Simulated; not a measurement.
# RuO3, a composed functional: a self-consistent calculation at fixed positions

Program: an electronic-structure code (development build), plane waves with its own PAW datasets. The system is an isolated atom, molecule or cluster in a periodic box.

## Input

Lengths are in Å, energies in eV and positions fractional. Keys for the starting density, mixing and convergence are left out.

```yaml
crystal:
  lattice:
    - [11.588608, 0.0, 0.0]
    - [0.0, 9.697004, 0.0]
    - [0.0, 0.0, 11.867772]
  atoms:
    - { symbol: Ru, position: [0.527340878, 0.504933784, 0.479137646], spin: 2 }
    - { symbol: O, position: [0.57842506, 0.513414164, 0.638947748] }
    - { symbol: O, position: [0.369749834, 0.558122723, 0.446842158] }
    - { symbol: O, position: [0.630250166, 0.441877277, 0.361052252] }
kpoints:
  mp_grid: { grid: [1, 1, 1], shift: [0.0, 0.0, 0.0] }
magnetization:
  spin_polarized: true
scf:
  occupations: { method: fermi_dirac, width: 0.0271 }
hamiltonian:
  pseudopotentials: { kind: paw }
  xc: { exchange: pbe, correlation: pbe }
basis:
  ecutwfc: 420
```

## Result

- Free energy: -7571.7145 eV per cell, -1892.9286 eV per atom (its zero depends on the PAW datasets)
- Energy extrapolated to zero smearing: -7571.7145 eV per cell
- Valence electrons: 34
- k-points at the start of the run: 1
- Spin: collinear
- Total spin moment of the cell: about 2.0 μB

Electrons near each atom are the smooth valence density's integral over a sphere (radii in Å: Ru 1.40, O 0.95). The spheres may overlap, only waves up to 11 Å⁻¹ are summed, and the values aren't ionic charges. The spin moments are the program's own, from other spheres that don't overlap.

| Atom | Electrons | Spin moment, μB |
|---|---|---|
| Ru 1 | 14.93 | 0.82 |
| O 2 | 5.32 | 0.51 |
| O 3 | 5.35 | 0.43 |
| O 4 | 5.34 | -0.45 |

Long-wave Fourier components of the smooth valence density, as its integral over the cell times exp(-iG·r), in electrons:

| h k l | d, Å | Re | Im |
|---|---|---|---|
| 0 0 1 | 11.868 | -28.2 | -3.89 |
| 1 0 0 | 11.589 | -28.2 | 5.37 |
| 0 1 0 | 9.697 | -31.7 | 0.96 |
| 1 0 1 | 8.291 | 23.7 | -0.65 |
| 1 0 -1 | 8.291 | 23.6 | -5.14 |
| 0 1 1 | 7.509 | 25.1 | 1.94 |
| 0 1 -1 | 7.509 | 27.6 | -4.71 |
| 1 1 0 | 7.437 | 29.2 | -6.02 |
| 1 -1 0 | 7.437 | 23.6 | -4.26 |
| 1 1 1 | 6.302 | -23.4 | 0.29 |
| 1 1 -1 | 6.302 | -25.4 | 7.63 |
| 1 -1 1 | 6.302 | -20.9 | 1.64 |
| 1 -1 -1 | 6.302 | -19.2 | 1.82 |
| 0 0 2 | 5.934 | 15.3 | 6.90 |

This state isn't known to be the ground state.
